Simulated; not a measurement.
# HgSe2Co2, PBE: a self-consistent calculation at fixed positions

Program: an electronic-structure code (development build), plane waves with its own PAW datasets. The cell is a known structure type with other elements put in, at an estimated volume. It was generated, and needn't be a real material.

## Input

Lengths are in Å, energies in eV and positions fractional. Keys for the starting density, mixing and convergence are left out.

```yaml
crystal:
  lattice:
    - [0.0, 3.744053, 0.0]
    - [3.744053, 0.0, 0.0]
    - [1.872026, 1.872026, -6.566848]
  atoms:
    - { symbol: Hg, position: [0.0, 0.0, 0.0] }
    - { symbol: Se, position: [0.3537, 0.3537, 0.2926] }
    - { symbol: Se, position: [0.6463, 0.6463, 0.7074] }
    - { symbol: Co, position: [0.75, 0.25, 0.5] }
    - { symbol: Co, position: [0.25, 0.75, 0.5] }
kpoints:
  mp_grid: { grid: [5, 5, 3], shift: [0.5, 0.5, 0.5] }
magnetization:
  spin_polarized: false
scf:
  occupations: { method: fermi_dirac, width: 0.0167 }
  lower_state_search: "off"
hamiltonian:
  pseudopotentials: { kind: paw }
  xc: pbe
basis:
  ecutwfc: 420
```

## Result

- Free energy: -35004.4432 eV per cell, -7000.8886 eV per atom (its zero depends on the PAW datasets)
- Energy extrapolated to zero smearing: -35004.4386 eV per cell
- Valence electrons: 86
- k-points at the start of the run: 24
- Spin: not polarised

Electrons near each atom are the smooth valence density's integral over a sphere (radii in Å: Hg 1.40, Se 1.40, Co 1.39). The spheres may overlap, only waves up to 11 Å⁻¹ are summed, and the values aren't ionic charges.

| Atom | Electrons |
|---|---|
| Hg 1 | 18.55 |
| Se 2 | 15.28 |
| Se 3 | 15.28 |
| Co 4 | 17.11 |
| Co 5 | 17.11 |

Long-wave Fourier components of the smooth valence density, as its integral over the cell times exp(-iG·r), in electrons:

| h k l | d, Å | Re | Im |
|---|---|---|---|
| 0 0 1 | 6.567 | -21.4 | 0.00 |
| 0 1 0 | 3.601 | -0.25 | 0.00 |
| 0 1 1 | 3.601 | -0.26 | 0.00 |
| 1 0 0 | 3.601 | -0.25 | 0.00 |
| 1 0 1 | 3.601 | -0.26 | 0.00 |
| 0 0 2 | 3.283 | 20.1 | 0.00 |
| 0 1 2 | 2.845 | 31.4 | 0.00 |
| 0 1 -1 | 2.845 | 31.4 | 0.00 |
| 1 0 2 | 2.845 | 31.4 | 0.00 |
| 1 0 -1 | 2.845 | 31.4 | 0.00 |
| 1 1 1 | 2.647 | 7.57 | 0.00 |
| 1 -1 0 | 2.647 | 7.57 | 0.00 |
| 1 1 0 | 2.455 | 27.7 | 0.00 |
| 1 1 2 | 2.455 | 27.7 | 0.00 |

This state isn't known to be the ground state.
